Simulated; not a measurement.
# Ba2Ti2O6, r2SCAN +U: a self-consistent calculation at fixed positions

Program: an electronic-structure code (development build), plane waves with its own PAW datasets. The cell matches entry 2100860 of the Crystallography Open Database, at 1.013 times its volume per atom.

## Input

Lengths are in Å, energies in eV and positions fractional. Keys for the starting density, mixing and convergence are left out.

```yaml
crystal:
  lattice:
    - [4.0168354, 0.0, 4.03511292]
    - [0.0, 4.0168354, 0.0]
    - [4.0168354, 0.0, -4.03511292]
  atoms:
    - { symbol: Ba, position: [0.0, 0.0, 0.0] }
    - { symbol: Ba, position: [0.5, 0.0, 0.5] }
    - { symbol: Ti, position: [0.0, 0.5, 0.5] }
    - { symbol: Ti, position: [0.5, 0.5, 0.0] }
    - { symbol: O, position: [0.25, 0.5, 0.25] }
    - { symbol: O, position: [0.75, 0.5, 0.75] }
    - { symbol: O, position: [0.0, 0.0, 0.5] }
    - { symbol: O, position: [0.5, 0.0, 0.0] }
    - { symbol: O, position: [0.25, 0.5, 0.75] }
    - { symbol: O, position: [0.75, 0.5, 0.25] }
kpoints:
  mp_grid: { grid: [3, 5, 3], shift: [0.5, 0.0, 0.5] }
magnetization:
  spin_polarized: false
scf:
  occupations: { method: methfessel_paxton, width: 0.0162 }
hamiltonian:
  pseudopotentials: { kind: paw }
  xc: r2scan
  hubbard:
    projectors: all-electron-ortho-atomic
    sites: [{ species: Ti, l: d, u_eff: 3.49 }]
basis:
  ecutwfc: 500
```

## Result

- Free energy: -20361.6832 eV per cell, -2036.1683 eV per atom (its zero depends on the PAW datasets)
- Energy extrapolated to zero smearing: -20361.6832 eV per cell
- Valence electrons: 80
- k-points at the start of the run: 12
- Spin: not polarised

Electrons near each atom are the smooth valence density's integral over a sphere (radii in Å: Ba 1.40, Ti 1.40, O 0.95). The spheres may overlap, only waves up to 11 Å⁻¹ are summed, and the values aren't ionic charges.

| Atom | Electrons |
|---|---|
| Ba 1 | 7.44 |
| Ba 2 | 7.44 |
| Ti 3 | 11.45 |
| Ti 4 | 11.45 |
| O 5 | 5.75 |
| O 6 | 5.75 |
| O 7 | 5.75 |
| O 8 | 5.75 |
| O 9 | 5.75 |
| O 10 | 5.75 |

Eigenvalues of the Hubbard occupation matrices (for one spin):

- Ti 3 3d: 0.16 0.16 0.17 0.28 0.28
- Ti 4 3d: 0.16 0.16 0.17 0.28 0.28

Long-wave Fourier components of the smooth valence density, as its integral over the cell times exp(-iG·r), in electrons:

| h k l | d, Å | Re | Im |
|---|---|---|---|
| 1 0 -1 | 4.035 | -16.9 | 0.00 |
| 0 1 0 | 4.017 | -16.9 | 0.00 |
| 1 0 1 | 4.017 | -16.9 | 0.00 |
| 0 0 2 | 2.847 | 10.9 | 0.00 |
| 1 1 -1 | 2.847 | 10.9 | 0.00 |
| 1 -1 -1 | 2.847 | 10.9 | 0.00 |
| 2 0 0 | 2.847 | 10.9 | 0.00 |
| 1 1 1 | 2.840 | 10.8 | 0.00 |
| 1 -1 1 | 2.840 | 10.8 | 0.00 |
| 0 1 2 | 2.323 | 14.5 | 0.00 |
| 0 1 -2 | 2.323 | 14.5 | 0.00 |
| 2 1 0 | 2.323 | 14.5 | 0.00 |
| 2 -1 0 | 2.323 | 14.5 | 0.00 |
| 2 0 -2 | 2.018 | 30.1 | 0.00 |

This state isn't known to be the ground state.
